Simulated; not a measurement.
# Se2K3NaO8, r2SCAN: a self-consistent calculation at fixed positions

Program: an electronic-structure code (development build), plane waves with its own PAW datasets. The cell is a known structure type with other elements put in, at an estimated volume, with no exact symmetry. It was generated, and needn't be a real material.

## Input

Lengths are in Å, energies in eV and positions fractional. Keys for the starting density, mixing and convergence are left out.

```yaml
crystal:
  lattice:
    - [5.82441528, 0.0116671, 0.0175879]
    - [-2.90210397, 5.06620305, 0.01403683]
    - [0.02248981, 0.03371065, 7.4104683]
  atoms:
    - { symbol: Se, position: [0.32048, 0.672181, 0.270118] }
    - { symbol: Se, position: [0.665312, 0.325768, 0.753996] }
    - { symbol: K, position: [0.341995, 0.673974, 0.826349] }
    - { symbol: K, position: [0.701836, 0.350759, 0.176105] }
    - { symbol: K, position: [0.0093, 0.031456, 0.475954] }
    - { symbol: Na, position: [0.991146, 0.004151, 0.012797] }
    - { symbol: O, position: [0.31061, 0.658854, 0.488013] }
    - { symbol: O, position: [0.669732, 0.313637, 0.496532] }
    - { symbol: O, position: [0.171069, 0.355335, 0.223778] }
    - { symbol: O, position: [0.609874, 0.779008, 0.216425] }
    - { symbol: O, position: [0.152219, 0.794531, 0.209637] }
    - { symbol: O, position: [0.369226, 0.185887, 0.830326] }
    - { symbol: O, position: [0.801062, 0.624354, 0.819393] }
    - { symbol: O, position: [0.796349, 0.169972, 0.830062] }
kpoints:
  mp_grid: { grid: [4, 4, 3], shift: [0.0, 0.5, 0.5] }
magnetization:
  spin_polarized: false
scf:
  occupations: { method: fermi_dirac }
  lower_state_search: "off"
hamiltonian:
  pseudopotentials: { kind: paw }
  xc: r2scan
basis:
  ecutwfc: 500
```

## Result

- Free energy: -21618.9373 eV per cell, -1544.2098 eV per atom (its zero depends on the PAW datasets)
- Energy extrapolated to zero smearing: -21618.9373 eV per cell
- Valence electrons: 116
- k-points at the start of the run: 24
- Spin: not polarised

Electrons near each atom are the smooth valence density's integral over a sphere (radii in Å: Se 1.40, K 1.40, Na 1.40, O 0.95). The spheres may overlap, only waves up to 11 Å⁻¹ are summed, and the values aren't ionic charges.

| Atom | Electrons |
|---|---|
| Se 1 | 19.51 |
| Se 2 | 18.47 |
| K 3 | 7.86 |
| K 4 | 7.91 |
| K 5 | 7.84 |
| Na 6 | 8.38 |
| O 7 | 5.87 |
| O 8 | 5.55 |
| O 9 | 5.86 |
| O 10 | 6.00 |
| O 11 | 5.99 |
| O 12 | 5.89 |
| O 13 | 5.88 |
| O 14 | 5.96 |

Long-wave Fourier components of the smooth valence density, as its integral over the cell times exp(-iG·r), in electrons:

| h k l | d, Å | Re | Im |
|---|---|---|---|
| 0 0 1 | 7.410 | 6.10 | -4.00 |
| 0 1 0 | 5.072 | -10.2 | -1.26 |
| 1 0 0 | 5.060 | -7.17 | 0.58 |
| 1 -1 0 | 5.042 | -12.2 | 1.19 |
| 0 1 1 | 4.203 | 27.3 | -0.10 |
| 1 0 1 | 4.197 | -19.2 | -1.01 |
| 1 -1 1 | 4.170 | 27.2 | -4.07 |
| 0 1 -1 | 4.168 | -18.6 | -2.41 |
| 1 -1 -1 | 4.167 | -16.3 | -2.89 |
| 1 0 -1 | 4.160 | 26.6 | 10.1 |
| 0 0 2 | 3.705 | -29.5 | 11.5 |
| 0 1 2 | 3.005 | 18.8 | -3.64 |
| 1 0 2 | 3.003 | 22.4 | -2.71 |
| 1 -1 2 | 2.987 | 15.0 | -0.71 |

This state isn't known to be the ground state.
